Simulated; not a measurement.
# B8N7, r2SCAN: a self-consistent calculation at fixed positions

Program: an electronic-structure code (development build), plane waves with its own PAW datasets. The cell is a crystal's, with a point defect. It was generated, and needn't be a real material.

## Input

Lengths are in Å, energies in eV and positions fractional. Keys for the starting density, mixing and convergence are left out.

```yaml
crystal:
  lattice:
    - [0.0, 3.64252143, 3.64252143]
    - [3.64252143, 0.0, 3.64252143]
    - [3.64252143, 3.64252143, 0.0]
  atoms:
    - { symbol: B, position: [0.0, 0.0, 0.0] }
    - { symbol: B, position: [0.0, 0.0, 0.5] }
    - { symbol: B, position: [0.0, 0.5, 0.0] }
    - { symbol: B, position: [0.0, 0.5, 0.5] }
    - { symbol: B, position: [0.5, 0.0, 0.0] }
    - { symbol: B, position: [0.5, 0.0, 0.5] }
    - { symbol: B, position: [0.5, 0.5, 0.0] }
    - { symbol: B, position: [0.5, 0.5, 0.5] }
    - { symbol: "N", position: [0.125, 0.125, 0.125] }
    - { symbol: "N", position: [0.125, 0.125, 0.625] }
    - { symbol: "N", position: [0.125, 0.625, 0.125] }
    - { symbol: "N", position: [0.125, 0.625, 0.625] }
    - { symbol: "N", position: [0.625, 0.125, 0.125] }
    - { symbol: "N", position: [0.625, 0.125, 0.625] }
    - { symbol: "N", position: [0.625, 0.625, 0.125] }
kpoints:
  mp_grid: { grid: [4, 4, 4], shift: [0.0, 0.0, 0.0] }
magnetization:
  spin_polarized: true
  initial_magnetization: 1.0
scf:
  occupations: { method: fermi_dirac }
hamiltonian:
  pseudopotentials: { kind: paw }
  xc: r2scan
basis:
  ecutwfc: 500
```

## Result

- Free energy: -3959.5471 eV per cell, -263.9698 eV per atom (its zero depends on the PAW datasets)
- Energy extrapolated to zero smearing: -3959.5246 eV per cell
- Valence electrons: 59
- k-points at the start of the run: 8
- Spin: collinear, with every site's spin moment under 0.01 μB

Electrons near each atom are the smooth valence density's integral over a sphere (radii in Å: B 1.15, N 1.02). The spheres may overlap, only waves up to 11 Å⁻¹ are summed, and the values aren't ionic charges.

| Atom | Electrons |
|---|---|
| B 1 | 4.16 |
| B 2 | 4.16 |
| B 3 | 4.16 |
| B 4 | 3.67 |
| B 5 | 4.16 |
| B 6 | 3.67 |
| B 7 | 3.67 |
| B 8 | 3.67 |
| N 9 | 5.50 |
| N 10 | 5.47 |
| N 11 | 5.47 |
| N 12 | 5.47 |
| N 13 | 5.47 |
| N 14 | 5.47 |
| N 15 | 5.47 |

Long-wave Fourier components of the smooth valence density, as its integral over the cell times exp(-iG·r), in electrons:

| h k l | d, Å | Re | Im |
|---|---|---|---|
| 0 0 1 | 4.206 | 2.86 | -2.83 |
| 0 1 0 | 4.206 | 2.86 | -2.83 |
| 1 0 0 | 4.206 | 2.86 | -2.83 |
| 1 1 1 | 4.206 | -2.86 | -2.83 |
| 0 1 1 | 3.643 | 0.00 | 3.74 |
| 1 0 1 | 3.643 | 0.00 | 3.74 |
| 1 1 0 | 3.643 | 0.00 | 3.74 |
| 0 1 -1 | 2.576 | -2.90 | 0.00 |
| 1 0 -1 | 2.576 | -2.90 | 0.00 |
| 1 1 2 | 2.576 | 2.90 | 0.00 |
| 1 2 1 | 2.576 | 2.90 | 0.00 |
| 1 -1 0 | 2.576 | -2.90 | 0.00 |
| 2 1 1 | 2.576 | 2.90 | 0.00 |
| 0 1 2 | 2.196 | -1.66 | -1.75 |

This state isn't known to be the ground state.
